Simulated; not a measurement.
# Cu2Ir4S8, a composed functional +U: a self-consistent calculation at fixed positions

Program: an electronic-structure code (development build), plane waves with its own PAW datasets. The cell is a slab in vacuum. It was generated, and needn't be a real material.

## Input

Lengths are in Å, energies in eV and positions fractional. Keys for the starting density, mixing and convergence are left out.

```yaml
crystal:
  lattice:
    - [6.800179, 0.0, 0.0]
    - [0.118592, -6.936606, 0.0]
    - [0.0, 0.0, 21.13402449]
  atoms:
    - { symbol: Cu, position: [0.445966, 0.439392, 0.59780495], spin: 1.0 }
    - { symbol: Cu, position: [0.447564, 0.958704, 0.47338405], spin: 1.0 }
    - { symbol: Ir, position: [0.963426, 0.195085, 0.53017979], spin: 1.0 }
    - { symbol: Ir, position: [0.685341, 0.444905, 0.41561114], spin: 1.0 }
    - { symbol: Ir, position: [0.959689, 0.691422, 0.53864754], spin: 1.0 }
    - { symbol: Ir, position: [0.20831, 0.434709, 0.40994279], spin: 1.0 }
    - { symbol: S, position: [0.450624, 0.695537, 0.40219505] }
    - { symbol: S, position: [0.723007, 0.449207, 0.52057065] }
    - { symbol: S, position: [0.437055, 0.200737, 0.40346735] }
    - { symbol: S, position: [0.181778, 0.449575, 0.523297] }
    - { symbol: S, position: [0.948886, 0.203626, 0.42291648] }
    - { symbol: S, position: [0.716691, 0.960628, 0.54141656] }
    - { symbol: S, position: [0.932075, 0.684543, 0.42128125] }
    - { symbol: S, position: [0.198187, 0.947012, 0.53402999] }
kpoints:
  mp_grid: { grid: [3, 3, 1], shift: [0.0, 0.0, 0.0] }
magnetization:
  spin_polarized: true
scf:
  occupations: { method: fermi_dirac, width: 0.0213 }
hamiltonian:
  pseudopotentials: { kind: paw }
  xc: { exchange: { rpbe: 0.77, b88: 0.23 }, correlation: pbe }
  hubbard:
    projectors: all-electron-ortho-atomic
    sites:
      - { species: Cu, l: d, u_eff: 6.8 }
      - { species: Ir, l: d, u_eff: 1.82 }
efield:
  axis: 3
  dipole_correction: true
basis:
  ecutwfc: 420
```

## Result

- Free energy: -68317.6260 eV per cell, -4879.8304 eV per atom (its zero depends on the PAW datasets)
- Energy extrapolated to zero smearing: -68317.6199 eV per cell
- Valence electrons: 154
- k-points at the start of the run: 5
- Spin: collinear
- Total spin moment of the cell: about 0.2 μB

Electrons near each atom are the smooth valence density's integral over a sphere (radii in Å: Cu 1.40, Ir 1.40, S 1.32). The spheres may overlap, only waves up to 11 Å⁻¹ are summed, and the values aren't ionic charges. The spin moments are the program's own, from other spheres that don't overlap.

| Atom | Electrons | Spin moment, μB |
|---|---|---|
| Cu 1 | 18.10 | 0.00 |
| Cu 2 | 18.92 | 0.00 |
| Ir 3 | 16.24 | 0.00 |
| Ir 4 | 16.13 | 0.03 |
| Ir 5 | 16.05 | 0.00 |
| Ir 6 | 16.02 | 0.03 |
| S 7 | 5.31 | 0.03 |
| S 8 | 5.60 | 0.00 |
| S 9 | 5.50 | 0.01 |
| S 10 | 5.61 | 0.00 |
| S 11 | 5.43 | 0.01 |
| S 12 | 5.35 | 0.00 |
| S 13 | 5.26 | 0.01 |
| S 14 | 5.49 | 0.00 |

Long-wave Fourier components of the smooth valence density, as its integral over the cell times exp(-iG·r), in electrons:

| h k l | d, Å | Re | Im |
|---|---|---|---|
| 0 0 1 | 21.134 | -139 | -10.5 |
| 0 0 2 | 10.567 | 98.8 | 15.6 |
| 0 0 3 | 7.045 | -48.7 | -12.6 |
| 0 1 0 | 6.937 | -28.1 | -13.8 |
| 1 0 0 | 6.799 | -4.73 | -4.46 |
| 0 1 1 | 6.591 | 18.8 | 14.3 |
| 0 1 -1 | 6.591 | 23.3 | 7.92 |
| 1 0 1 | 6.473 | 1.03 | 4.65 |
| 1 0 -1 | 6.473 | 1.92 | 1.31 |
| 0 1 2 | 5.799 | 1.00 | -9.14 |
| 0 1 -2 | 5.799 | -6.53 | 0.66 |
| 1 0 2 | 5.718 | 7.61 | -4.24 |
| 1 0 -2 | 5.718 | 5.57 | 5.55 |
| 0 0 4 | 5.284 | 4.81 | 3.34 |

This state isn't known to be the ground state.
